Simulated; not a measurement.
# Fe2AlB2, HSE06: a self-consistent calculation at fixed positions

Program: an electronic-structure code (development build), plane waves with its own PAW datasets. The cell is strained, with displaced atoms. It was generated, and needn't be a real material.

## Input

Lengths are in Å, energies in eV and positions fractional. Keys for the starting density, mixing and convergence are left out.

```yaml
crystal:
  lattice:
    - [3.019741, -0.00981, 0.017572]
    - [1.528336, -5.328112, -0.083986]
    - [-0.017178, -0.048183, -2.740422]
  atoms:
    - { symbol: Fe, position: [0.164322, 0.696664, 0.007679], spin: 4.0 }
    - { symbol: Fe, position: [0.851361, 0.29543, 0.002087], spin: 4.0 }
    - { symbol: Al, position: [0.510385, 0.99501, 0.50671], spin: 0.0 }
    - { symbol: B, position: [0.686593, 0.585086, 0.496874], spin: 0.0 }
    - { symbol: B, position: [0.288597, 0.405402, 0.502851], spin: 0.0 }
kpoints:
  mp_grid: { grid: [6, 4, 7], shift: [0, 0, 0] }
magnetization:
  spin_polarized: true
scf:
  occupations: { method: fermi_dirac, width: 0.0644 }
hamiltonian:
  pseudopotentials: { kind: paw }
  xc: hse06
basis:
  ecutwfc: 420
```

## Result

- Free energy: -9808.4039 eV per cell, -1961.6808 eV per atom (its zero depends on the PAW datasets)
- Energy extrapolated to zero smearing: -9808.3989 eV per cell
- Valence electrons: 41
- k-points at the start of the run: 86
- Spin: collinear
- Total spin moment of the cell: about 3.2 μB

Electrons near each atom are the smooth valence density's integral over a sphere (radii in Å: Fe 1.40, Al 1.40, B 1.15). The spheres may overlap, only waves up to 11 Å⁻¹ are summed, and the values aren't ionic charges. The spin moments are the program's own, from other spheres that don't overlap.

| Atom | Electrons | Spin moment, μB |
|---|---|---|
| Fe 1 | 16.73 | 1.72 |
| Fe 2 | 16.72 | 1.74 |
| Al 3 | 2.70 | -0.04 |
| B 4 | 3.56 | -0.04 |
| B 5 | 3.54 | -0.04 |

Long-wave Fourier components of the smooth valence density, as its integral over the cell times exp(-iG·r), in electrons:

| h k l | d, Å | Re | Im |
|---|---|---|---|
| 0 1 0 | 5.321 | -10.8 | -0.28 |
| 1 1 0 | 2.910 | 13.0 | -0.41 |
| 1 0 0 | 2.900 | 11.2 | -0.67 |
| 0 0 1 | 2.739 | 19.0 | -0.66 |
| 0 2 0 | 2.660 | -16.1 | -0.79 |
| 0 1 1 | 2.471 | -4.26 | 0.09 |
| 0 1 -1 | 2.401 | -4.91 | -0.32 |
| 1 2 0 | 2.307 | -16.7 | 0.18 |
| 1 -1 0 | 2.291 | -17.0 | 1.44 |
| 1 0 -1 | 2.013 | 9.80 | -0.15 |
| 1 1 -1 | 1.997 | 10.3 | 0.09 |
| 1 1 1 | 1.992 | 10.7 | -0.55 |
| 1 0 1 | 1.970 | 9.03 | -0.66 |
| 0 2 1 | 1.943 | -13.6 | -0.28 |

This state isn't known to be the ground state.
